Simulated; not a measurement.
# N12Ag4O4C4Cd4Br8, r2SCAN: a self-consistent calculation at fixed positions

Program: an electronic-structure code (development build), plane waves with its own PAW datasets. The cell is a stack of two films. It was generated, and needn't be a real material.

## Input

Lengths are in Å, energies in eV and positions fractional. Keys for the starting density, mixing and convergence are left out.

```yaml
crystal:
  lattice:
    - [5.828958, 0.008489, -0.009143]
    - [0.005561, 3.842761, -0.004189]
    - [-0.062827, -0.04394, 40.135398]
  atoms:
    - { symbol: "N", position: [0.218249, 0.898442, 0.05149] }
    - { symbol: "N", position: [0.196218, 0.885046, 0.191967] }
    - { symbol: "N", position: [0.636987, 0.329963, 0.121121] }
    - { symbol: "N", position: [0.628976, 0.338759, 0.257628] }
    - { symbol: Ag, position: [0.428915, 0.112954, 0.015283] }
    - { symbol: Ag, position: [0.407135, 0.111778, 0.1569] }
    - { symbol: Ag, position: [0.417428, 0.099865, 0.086387] }
    - { symbol: Ag, position: [0.422688, 0.12553, 0.225838] }
    - { symbol: O, position: [0.787683, 0.660661, 0.052097] }
    - { symbol: O, position: [0.794815, 0.671481, 0.189302] }
    - { symbol: O, position: [0.034988, 0.550429, 0.121114] }
    - { symbol: O, position: [0.047687, 0.563346, 0.259183] }
    - { symbol: C, position: [0.99884, 0.781878, 0.052325] }
    - { symbol: C, position: [0.005573, 0.790941, 0.191439] }
    - { symbol: C, position: [0.841194, 0.444896, 0.121587] }
    - { symbol: C, position: [0.8371, 0.422745, 0.259998] }
    - { symbol: Cd, position: [0.653507, 0.484486, 0.380341] }
    - { symbol: Cd, position: [0.655304, 0.475388, 0.554868] }
    - { symbol: Cd, position: [0.665745, 0.453848, 0.731344] }
    - { symbol: Cd, position: [0.653061, 0.46727, 0.906053] }
    - { symbol: "N", position: [0.408074, 0.464765, 0.423447] }
    - { symbol: "N", position: [0.409159, 0.468474, 0.598971] }
    - { symbol: "N", position: [0.401098, 0.469753, 0.774469] }
    - { symbol: "N", position: [0.405817, 0.486148, 0.950441] }
    - { symbol: "N", position: [0.901267, 0.475045, 0.335446] }
    - { symbol: "N", position: [0.900772, 0.476198, 0.510751] }
    - { symbol: "N", position: [0.905235, 0.476984, 0.686515] }
    - { symbol: "N", position: [0.913339, 0.479315, 0.86124] }
    - { symbol: Br, position: [0.893139, 0.960842, 0.420351] }
    - { symbol: Br, position: [0.889214, 0.970498, 0.597098] }
    - { symbol: Br, position: [0.899363, 0.969204, 0.772235] }
    - { symbol: Br, position: [0.881338, 0.981917, 0.947996] }
    - { symbol: Br, position: [0.405356, 0.964336, 0.337903] }
    - { symbol: Br, position: [0.431115, 0.966625, 0.514922] }
    - { symbol: Br, position: [0.423398, 0.990198, 0.689589] }
    - { symbol: Br, position: [0.430461, 0.984855, 0.863937] }
kpoints:
  mp_grid: { grid: [3, 5, 1], shift: [0.5, 0.0, 0.5] }
magnetization:
  spin_polarized: false
scf:
  occupations: { method: fermi_dirac, width: 0.0107 }
  lower_state_search: "off"
hamiltonian:
  pseudopotentials: { kind: paw }
  xc: r2scan
basis:
  ecutwfc: 500
```

## Result

- Free energy: -93670.4979 eV per cell, -2601.9583 eV per atom (its zero depends on the PAW datasets)
- Energy extrapolated to zero smearing: -93670.4834 eV per cell
- Valence electrons: 312
- k-points at the start of the run: 8
- Spin: not polarised

Electrons near each atom are the smooth valence density's integral over a sphere (radii in Å: N 1.02, Ag 1.40, O 0.95, C 1.06, Cd 1.40, Br 1.40). The spheres may overlap, only waves up to 11 Å⁻¹ are summed, and the values aren't ionic charges.

| Atom | Electrons |
|---|---|
| N 1 | 5.13 |
| N 2 | 5.49 |
| N 3 | 5.26 |
| N 4 | 5.23 |
| Ag 5 | 17.86 |
| Ag 6 | 18.08 |
| Ag 7 | 18.21 |
| Ag 8 | 18.17 |
| O 9 | 5.74 |
| O 10 | 5.77 |
| O 11 | 5.96 |
| O 12 | 5.70 |
| C 13 | 4.49 |
| C 14 | 5.14 |
| C 15 | 5.25 |
| C 16 | 4.71 |
| Cd 17 | 18.60 |
| Cd 18 | 18.62 |
| Cd 19 | 18.59 |
| Cd 20 | 18.58 |
| N 21 | 4.12 |
| N 22 | 4.11 |
| N 23 | 4.10 |
| N 24 | 4.17 |
| N 25 | 4.10 |
| N 26 | 4.11 |
| N 27 | 4.11 |
| N 28 | 4.09 |
| Br 29 | 5.88 |
| Br 30 | 5.87 |
| Br 31 | 5.88 |
| Br 32 | 5.93 |
| Br 33 | 5.86 |
| Br 34 | 5.89 |
| Br 35 | 5.87 |
| Br 36 | 5.89 |

Long-wave Fourier components of the smooth valence density, as its integral over the cell times exp(-iG·r), in electrons:

| h k l | d, Å | Re | Im |
|---|---|---|---|
| 0 0 1 | 40.135 | 36.8 | -38.3 |
| 0 0 2 | 20.068 | -1.83 | -33.4 |
| 0 0 3 | 13.378 | -11.7 | -8.10 |
| 0 0 4 | 10.034 | -5.10 | 6.29 |
| 0 0 5 | 8.027 | 0.17 | 35.3 |
| 0 0 6 | 6.689 | -49.5 | -70.2 |
| 1 0 0 | 5.829 | -79.9 | 40.9 |
| 1 0 -1 | 5.771 | 13.8 | -39.9 |
| 1 0 1 | 5.766 | -47.9 | -21.1 |
| 0 0 7 | 5.734 | 1.14 | 0.70 |
| 1 0 -2 | 5.602 | 19.0 | -9.89 |
| 1 0 2 | 5.593 | -38.2 | 11.1 |
| 1 0 -3 | 5.350 | 6.65 | 3.03 |
| 1 0 3 | 5.338 | -6.81 | 10.4 |

This state isn't known to be the ground state.
